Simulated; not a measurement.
# Ga2CuRuNaO2, PBE: a self-consistent calculation at fixed positions

Program: an electronic-structure code (development build), plane waves with its own PAW datasets. The cell is a stack of two films. It was generated, and needn't be a real material.

## Input

Lengths are in Å, energies in eV and positions fractional. Keys for the starting density, mixing and convergence are left out.

```yaml
crystal:
  lattice:
    - [3.030723, -0.00351, -0.002722]
    - [0.775241, 5.911417, -0.059611]
    - [-0.00608, -0.067472, 6.507587]
  atoms:
    - { symbol: Ga, position: [0.985409, 0.78099, 0.316645] }
    - { symbol: Ga, position: [0.007708, 0.188175, 0.306989] }
    - { symbol: Cu, position: [0.497613, 0.484296, 0.094928] }
    - { symbol: Ru, position: [0.387256, 0.468874, 0.680497] }
    - { symbol: Na, position: [0.632478, 0.908433, 0.862673] }
    - { symbol: O, position: [0.733068, 0.662582, 0.564964] }
    - { symbol: O, position: [0.954666, 0.231216, 0.767409] }
kpoints:
  mp_grid: { grid: [6, 3, 3], shift: [0.0, 0.0, 0.0] }
magnetization:
  spin_polarized: false
scf:
  occupations: { method: fermi_dirac }
  lower_state_search: "off"
hamiltonian:
  pseudopotentials: { kind: paw }
  xc: pbe
basis:
  ecutwfc: 420
```

## Result

- Free energy: -22687.9697 eV per cell, -3241.1385 eV per atom (its zero depends on the PAW datasets)
- Energy extrapolated to zero smearing: -22687.8776 eV per cell
- Valence electrons: 82
- k-points at the start of the run: 28
- Spin: not polarised

Electrons near each atom are the smooth valence density's integral over a sphere (radii in Å: Ga 1.40, Cu 1.40, Ru 1.40, Na 1.40, O 0.95). The spheres may overlap, only waves up to 11 Å⁻¹ are summed, and the values aren't ionic charges.

| Atom | Electrons |
|---|---|
| Ga 1 | 12.09 |
| Ga 2 | 11.83 |
| Cu 3 | 18.29 |
| Ru 4 | 15.27 |
| Na 5 | 8.34 |
| O 6 | 5.73 |
| O 7 | 5.50 |

Long-wave Fourier components of the smooth valence density, as its integral over the cell times exp(-iG·r), in electrons:

| h k l | d, Å | Re | Im |
|---|---|---|---|
| 0 0 1 | 6.507 | 0.63 | -4.89 |
| 0 1 0 | 5.911 | -19.9 | -0.24 |
| 0 1 -1 | 4.420 | -6.10 | -0.04 |
| 0 1 1 | 4.332 | -2.34 | -6.01 |
| 0 0 2 | 3.253 | -17.1 | -4.20 |
| 1 0 0 | 3.005 | -4.52 | 4.49 |
| 0 2 0 | 2.956 | 4.68 | 4.56 |
| 0 1 -2 | 2.875 | -2.45 | -23.7 |
| 1 1 0 | 2.830 | 15.6 | 4.40 |
| 0 1 2 | 2.826 | -9.64 | 37.3 |
| 1 0 1 | 2.729 | -18.1 | -12.1 |
| 1 0 -1 | 2.728 | -16.0 | 15.0 |
| 0 2 -1 | 2.712 | 22.0 | -1.26 |
| 0 2 1 | 2.671 | 10.0 | 18.1 |

This state isn't known to be the ground state.
